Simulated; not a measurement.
# Cs2DyMn2Se6, r2SCAN: a self-consistent calculation at fixed positions

Program: an electronic-structure code (development build), plane waves with its own PAW datasets. The cell is a crystal's, with a point defect. It was generated, and needn't be a real material.

## Input

Lengths are in Å, energies in eV and positions fractional. Keys for the starting density, mixing and convergence are left out.

```yaml
crystal:
  lattice:
    - [4.262943, 0.007747, 0.009078]
    - [2.117057, -7.934475, 0.006551]
    - [-0.023873, 0.002843, -11.251585]
  atoms:
    - { symbol: Cs, position: [0.702949, 0.503694, 0.768039] }
    - { symbol: Cs, position: [0.274389, 0.476521, 0.267125] }
    - { symbol: Dy, position: [0.031719, 0.017143, 0.507235] }
    - { symbol: Mn, position: [0.434886, 0.095352, 0.732274] }
    - { symbol: Mn, position: [0.540727, 0.960569, 0.235016] }
    - { symbol: Se, position: [0.365514, 0.231199, 0.952676] }
    - { symbol: Se, position: [0.668837, 0.755634, 0.475681] }
    - { symbol: Se, position: [0.624365, 0.725938, 0.069927] }
    - { symbol: Se, position: [0.300979, 0.240388, 0.522441] }
    - { symbol: Se, position: [0.028952, 0.869615, 0.771087] }
    - { symbol: Se, position: [0.980302, 0.087665, 0.249176] }
kpoints:
  mp_grid: { grid: [5, 3, 2], shift: [0.0, 0.0, 0.0] }
magnetization:
  spin_polarized: false
scf:
  occupations: { method: fermi_dirac }
  lower_state_search: standard
hamiltonian:
  pseudopotentials: { kind: paw }
  xc: r2scan
basis:
  ecutwfc: 500
```

## Result

- Free energy: -62664.8912 eV per cell, -5696.8083 eV per atom (its zero depends on the PAW datasets)
- Energy extrapolated to zero smearing: -62664.5885 eV per cell
- Valence electrons: 164
- k-points at the start of the run: 16
- Spin: not polarised

Electrons near each atom are the smooth valence density's integral over a sphere (radii in Å: Cs 1.40, Dy 1.40, Mn 1.40, Se 1.40). The spheres may overlap, only waves up to 11 Å⁻¹ are summed, and the values aren't ionic charges.

| Atom | Electrons |
|---|---|
| Cs 1 | 6.69 |
| Cs 2 | 6.69 |
| Dy 3 | 17.87 |
| Mn 4 | 13.87 |
| Mn 5 | 14.14 |
| Se 6 | 14.73 |
| Se 7 | 14.90 |
| Se 8 | 14.75 |
| Se 9 | 15.20 |
| Se 10 | 14.80 |
| Se 11 | 15.12 |

Long-wave Fourier components of the smooth valence density, as its integral over the cell times exp(-iG·r), in electrons:

| h k l | d, Å | Re | Im |
|---|---|---|---|
| 0 0 1 | 11.252 | -18.9 | -1.53 |
| 0 1 0 | 7.938 | 52.7 | -4.13 |
| 0 1 -1 | 6.488 | -24.2 | 5.92 |
| 0 1 1 | 6.485 | -11.4 | 1.46 |
| 0 0 2 | 5.626 | -0.77 | -3.24 |
| 0 1 -2 | 4.591 | -21.2 | 1.32 |
| 0 1 2 | 4.589 | -8.46 | -5.96 |
| 1 0 0 | 4.121 | -12.5 | -7.26 |
| 1 1 0 | 4.113 | -28.1 | -5.34 |
| 0 2 0 | 3.969 | -6.59 | -13.4 |
| 1 0 -1 | 3.874 | -31.3 | 2.31 |
| 1 1 -1 | 3.869 | 7.91 | 3.66 |
| 1 0 1 | 3.865 | -5.76 | 6.56 |
| 1 1 1 | 3.858 | -19.0 | 5.04 |

This state isn't known to be the ground state.
